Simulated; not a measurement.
# Sr2F8Cu2, r2SCAN: a self-consistent calculation at fixed positions

Program: an electronic-structure code (development build), plane waves with its own PAW datasets. The cell is strained, with displaced atoms. It was generated, and needn't be a real material.

## Input

Lengths are in Å, energies in eV and positions fractional. Keys for the starting density, mixing and convergence are left out.

```yaml
crystal:
  lattice:
    - [-0.127571, 5.515418, -0.053608]
    - [5.640681, -0.127571, 0.027433]
    - [2.730614, 2.744615, -5.505781]
  atoms:
    - { symbol: Sr, position: [0.245365, 0.22533, 0.485726] }
    - { symbol: Sr, position: [0.753478, 0.749739, 0.490461] }
    - { symbol: F, position: [0.795787, 0.312376, 0.753533] }
    - { symbol: F, position: [0.305062, 0.470386, 0.746641] }
    - { symbol: F, position: [0.458867, 0.973441, 0.753005] }
    - { symbol: F, position: [0.952478, 0.796811, 0.77359] }
    - { symbol: F, position: [0.708626, 0.55415, 0.241315] }
    - { symbol: F, position: [0.218896, 0.726133, 0.24394] }
    - { symbol: F, position: [0.044388, 0.208895, 0.256149] }
    - { symbol: F, position: [0.546914, 0.060597, 0.229006] }
    - { symbol: Cu, position: [0.475855, 0.993727, 0.00214] }
    - { symbol: Cu, position: [0.008816, 0.501657, 0.995069] }
kpoints:
  mp_grid: { grid: [4, 4, 4], shift: [0.0, 0.0, 0.0] }
magnetization:
  spin_polarized: false
scf:
  occupations: { method: fermi_dirac, width: 0.0335 }
  lower_state_search: "off"
hamiltonian:
  pseudopotentials: { kind: paw }
  xc: r2scan
basis:
  ecutwfc: 500
```

## Result

- Free energy: -26862.0559 eV per cell, -2238.5047 eV per atom (its zero depends on the PAW datasets)
- Energy extrapolated to zero smearing: -26862.0213 eV per cell
- Valence electrons: 114
- k-points at the start of the run: 36
- Spin: not polarised

Electrons near each atom are the smooth valence density's integral over a sphere (radii in Å: Sr 1.40, F 0.96, Cu 1.40). The spheres may overlap, only waves up to 11 Å⁻¹ are summed, and the values aren't ionic charges.

| Atom | Electrons |
|---|---|
| Sr 1 | 8.07 |
| Sr 2 | 8.04 |
| F 3 | 6.72 |
| F 4 | 6.75 |
| F 5 | 6.78 |
| F 6 | 6.75 |
| F 7 | 6.74 |
| F 8 | 6.81 |
| F 9 | 6.76 |
| F 10 | 6.75 |
| Cu 11 | 19.66 |
| Cu 12 | 18.86 |

Long-wave Fourier components of the smooth valence density, as the integral over the cell of the density times exp(-iG·r), in electrons:

| h k l | d, Å | Re | Im |
|---|---|---|---|
| 0 0 1 | 5.492 | 21.7 | -0.77 |
| 0 1 0 | 5.033 | 1.02 | 0.87 |
| 0 1 1 | 4.996 | -0.57 | -0.14 |
| 1 0 1 | 4.963 | -0.95 | -1.96 |
| 1 0 0 | 4.889 | -0.24 | -3.03 |
| 1 -1 0 | 4.033 | -31.0 | -3.63 |
| 1 1 1 | 3.853 | -32.2 | 0.52 |
| 1 -1 1 | 3.282 | -40.5 | -2.76 |
| 1 -1 -1 | 3.220 | -40.5 | -0.45 |
| 1 1 2 | 3.165 | -39.7 | -3.02 |
| 1 1 0 | 3.144 | -38.3 | -3.14 |
| 0 1 -1 | 3.083 | 0.20 | 3.37 |
| 1 0 2 | 3.076 | 1.23 | 1.57 |
| 0 1 2 | 3.058 | 0.28 | 0.07 |

This state isn't known to be the ground state.
